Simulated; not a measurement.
# Ba2H2I2, r2SCAN: a self-consistent calculation at fixed positions

Program: an electronic-structure code (development build), plane waves with its own PAW datasets. The cell is strained, with displaced atoms. It was generated, and needn't be a real material.

## Input

Lengths are in Å, energies in eV and positions fractional. Keys for the starting density, mixing and convergence are left out.

```yaml
crystal:
  lattice:
    - [4.785188, -0.008616, -0.04925]
    - [-0.008616, 4.834303, -0.012922]
    - [-0.08025, -0.021056, 7.8868]
  atoms:
    - { symbol: Ba, position: [0.007503, 0.489922, 0.193034] }
    - { symbol: Ba, position: [0.520084, 0.007331, 0.80605] }
    - { symbol: H, position: [0.001658, 0.006258, 0.002271] }
    - { symbol: H, position: [0.504868, 0.4857, 0.007874] }
    - { symbol: I, position: [0.995744, 0.515054, 0.680667] }
    - { symbol: I, position: [0.496697, 0.97625, 0.325158] }
kpoints:
  mp_grid: { grid: [4, 4, 3], shift: [0.5, 0.0, 0.0] }
magnetization:
  spin_polarized: false
scf:
  occupations: { method: fermi_dirac }
  lower_state_search: "off"
hamiltonian:
  pseudopotentials: { kind: paw }
  xc: r2scan
basis:
  ecutwfc: 500
```

## Result

- Free energy: -27025.2853 eV per cell, -4504.2142 eV per atom (its zero depends on the PAW datasets)
- Energy extrapolated to zero smearing: -27025.2853 eV per cell
- Valence electrons: 56
- k-points at the start of the run: 24
- Spin: not polarised

Electrons near each atom are the smooth valence density's integral over a sphere (radii in Å: Ba 1.40, H 0.66, I 1.40). The spheres may overlap, only waves up to 11 Å⁻¹ are summed, and the values aren't ionic charges.

| Atom | Electrons |
|---|---|
| Ba 1 | 7.30 |
| Ba 2 | 7.30 |
| H 3 | 0.62 |
| H 4 | 0.62 |
| I 5 | 15.16 |
| I 6 | 15.16 |

Long-wave Fourier components of the smooth valence density, as its integral over the cell times exp(-iG·r), in electrons:

| h k l | d, Å | Re | Im |
|---|---|---|---|
| 0 0 1 | 7.886 | -5.89 | 0.19 |
| 0 1 0 | 4.834 | -0.08 | 2.52 |
| 1 0 0 | 4.784 | 0.04 | 0.59 |
| 0 1 -1 | 4.131 | -0.91 | 11.0 |
| 1 0 -1 | 4.128 | 1.88 | -12.8 |
| 0 1 1 | 4.112 | 0.10 | -14.4 |
| 1 0 1 | 4.054 | -0.93 | 13.0 |
| 0 0 2 | 3.943 | -20.9 | 0.39 |
| 1 -1 0 | 3.407 | -28.8 | 0.79 |
| 1 1 0 | 3.394 | -28.6 | -0.48 |
| 1 -1 -1 | 3.140 | 5.90 | 0.34 |
| 1 1 -1 | 3.139 | 11.2 | 1.01 |
| 1 -1 1 | 3.115 | 10.7 | -0.16 |
| 1 1 1 | 3.097 | 5.45 | 0.41 |

This state isn't known to be the ground state.
